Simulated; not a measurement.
# NaOCN, a composed functional: a self-consistent calculation at fixed positions

Program: an electronic-structure code (development build), plane waves with its own PAW datasets. The cell is strained, with displaced atoms. It was generated, and needn't be a real material.

## Input

Lengths are in Å, energies in eV and positions fractional. Keys for the starting density, mixing and convergence are left out.

```yaml
crystal:
  lattice:
    - [1.183008, -3.37253, 0.008858]
    - [-0.026723, 1.88907, -3.017526]
    - [4.19993, 3.339678, 0.018568]
  atoms:
    - { symbol: Na, position: [0.504224, 0.512997, 0.518552] }
    - { symbol: O, position: [0.913332, 0.088446, 0.761935] }
    - { symbol: C, position: [0.026933, 0.012407, 0.99505] }
    - { symbol: "N", position: [0.090044, 0.944046, 0.221531] }
kpoints:
  mp_grid: { grid: [6, 6, 4], shift: [0.0, 0.5, 0.0] }
magnetization:
  spin_polarized: false
scf:
  occupations: { method: fermi_dirac, width: 0.1053 }
  lower_state_search: "off"
hamiltonian:
  pseudopotentials: { kind: paw }
  xc: { exchange: rpbe, correlation: lda }
basis:
  ecutwfc: 420
```

## Result

- Free energy: -2728.6676 eV per cell, -682.1669 eV per atom (its zero depends on the PAW datasets)
- Energy extrapolated to zero smearing: -2728.6676 eV per cell
- Valence electrons: 24
- k-points at the start of the run: 72
- Spin: not polarised

Electrons near each atom are the smooth valence density's integral over a sphere (radii in Å: Na 1.40, O 0.95, C 1.06, N 1.02). The spheres may overlap, only waves up to 11 Å⁻¹ are summed, and the values aren't ionic charges.

| Atom | Electrons |
|---|---|
| Na 1 | 8.32 |
| O 2 | 6.14 |
| C 3 | 6.06 |
| N 4 | 5.54 |

Long-wave Fourier components of the smooth valence density, as its integral over the cell times exp(-iG·r), in electrons:

| h k l | d, Å | Re | Im |
|---|---|---|---|
| 0 0 1 | 4.976 | -3.52 | 1.92 |
| 1 -1 -1 | 3.023 | 2.89 | -1.52 |
| 1 0 0 | 3.020 | 2.30 | 0.24 |
| 0 1 0 | 3.016 | 2.65 | -0.78 |
| 1 -1 0 | 2.869 | 12.6 | 1.37 |
| 1 0 -1 | 2.851 | 13.3 | -0.85 |
| 0 1 1 | 2.829 | 12.6 | -0.79 |
| 0 0 2 | 2.488 | 0.98 | -1.95 |
| 0 1 -1 | 2.385 | 5.36 | -0.53 |
| 1 0 1 | 2.377 | 4.72 | -0.31 |
| 1 -1 -2 | 2.369 | 5.31 | 0.59 |
| 1 -1 1 | 2.160 | -8.83 | 0.20 |
| 1 0 -2 | 2.146 | -8.20 | -1.65 |
| 0 1 2 | 2.129 | -8.32 | 2.28 |

This state isn't known to be the ground state.
